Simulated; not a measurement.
# Pt3Zr4Te4, a composed functional: a self-consistent calculation at fixed positions

Program: an electronic-structure code (development build), plane waves with its own PAW datasets. The cell is a crystal's, with a point defect. It was generated, and needn't be a real material.

## Input

Lengths are in Å, energies in eV and positions fractional. Keys for the starting density, mixing and convergence are left out.

```yaml
crystal:
  lattice:
    - [7.299072, 0.060386, 0.110881]
    - [0.035714, 4.353237, 0.017564]
    - [0.126722, 0.03394, 8.389775]
  atoms:
    - { symbol: Pt, position: [0.123782, 0.249189, 0.075497] }
    - { symbol: Pt, position: [0.338197, 0.698886, 0.570872] }
    - { symbol: Pt, position: [0.867403, 0.754493, 0.982163] }
    - { symbol: Zr, position: [0.999472, 0.218054, 0.69442] }
    - { symbol: Zr, position: [0.471345, 0.775379, 0.162734] }
    - { symbol: Zr, position: [0.52585, 0.197428, 0.818071] }
    - { symbol: Zr, position: [0.986415, 0.792607, 0.340819] }
    - { symbol: Te, position: [0.242556, 0.238196, 0.38589] }
    - { symbol: Te, position: [0.217683, 0.800207, 0.877917] }
    - { symbol: Te, position: [0.739664, 0.324724, 0.134958] }
    - { symbol: Te, position: [0.738862, 0.766255, 0.597298] }
kpoints:
  mp_grid: { grid: [3, 4, 2], shift: [0.5, 0.5, 0.5] }
magnetization:
  spin_polarized: false
scf:
  occupations: { method: fermi_dirac }
  lower_state_search: "off"
hamiltonian:
  pseudopotentials: { kind: paw }
  xc: { exchange: r2scan, correlation: pbesol }
basis:
  ecutwfc: 500
```

## Result

- Free energy: -82480.2277 eV per cell, -7498.2025 eV per atom (its zero depends on the PAW datasets)
- Energy extrapolated to zero smearing: -82480.0985 eV per cell
- Valence electrons: 166
- k-points at the start of the run: 12
- Spin: not polarised

Electrons near each atom are the smooth valence density's integral over a sphere (radii in Å: Pt 1.40, Zr 1.40, Te 1.40). The spheres may overlap, only waves up to 11 Å⁻¹ are summed, and the values aren't ionic charges.

| Atom | Electrons |
|---|---|
| Pt 1 | 17.02 |
| Pt 2 | 16.97 |
| Pt 3 | 17.11 |
| Zr 4 | 9.86 |
| Zr 5 | 9.86 |
| Zr 6 | 9.80 |
| Zr 7 | 9.94 |
| Te 8 | 14.28 |
| Te 9 | 14.32 |
| Te 10 | 14.35 |
| Te 11 | 14.21 |

Long-wave Fourier components of the smooth valence density, as its integral over the cell times exp(-iG·r), in electrons:

| h k l | d, Å | Re | Im |
|---|---|---|---|
| 0 0 1 | 8.387 | 14.2 | 1.06 |
| 1 0 0 | 7.296 | 16.0 | -12.3 |
| 1 0 1 | 5.589 | 11.9 | 6.02 |
| 1 0 -1 | 5.424 | 12.2 | 16.6 |
| 0 1 0 | 4.353 | 4.36 | 14.2 |
| 0 0 2 | 4.193 | 16.7 | -17.2 |
| 0 1 1 | 3.876 | -14.2 | -4.47 |
| 0 1 -1 | 3.851 | 17.9 | -15.6 |
| 1 1 0 | 3.765 | -4.91 | -9.96 |
| 1 -1 0 | 3.712 | 11.6 | 1.79 |
| 1 0 2 | 3.684 | 30.9 | 3.94 |
| 2 0 0 | 3.648 | -21.6 | 4.54 |
| 1 0 -2 | 3.589 | -13.1 | -9.31 |
| 1 1 1 | 3.464 | -5.69 | 6.04 |

This state isn't known to be the ground state.
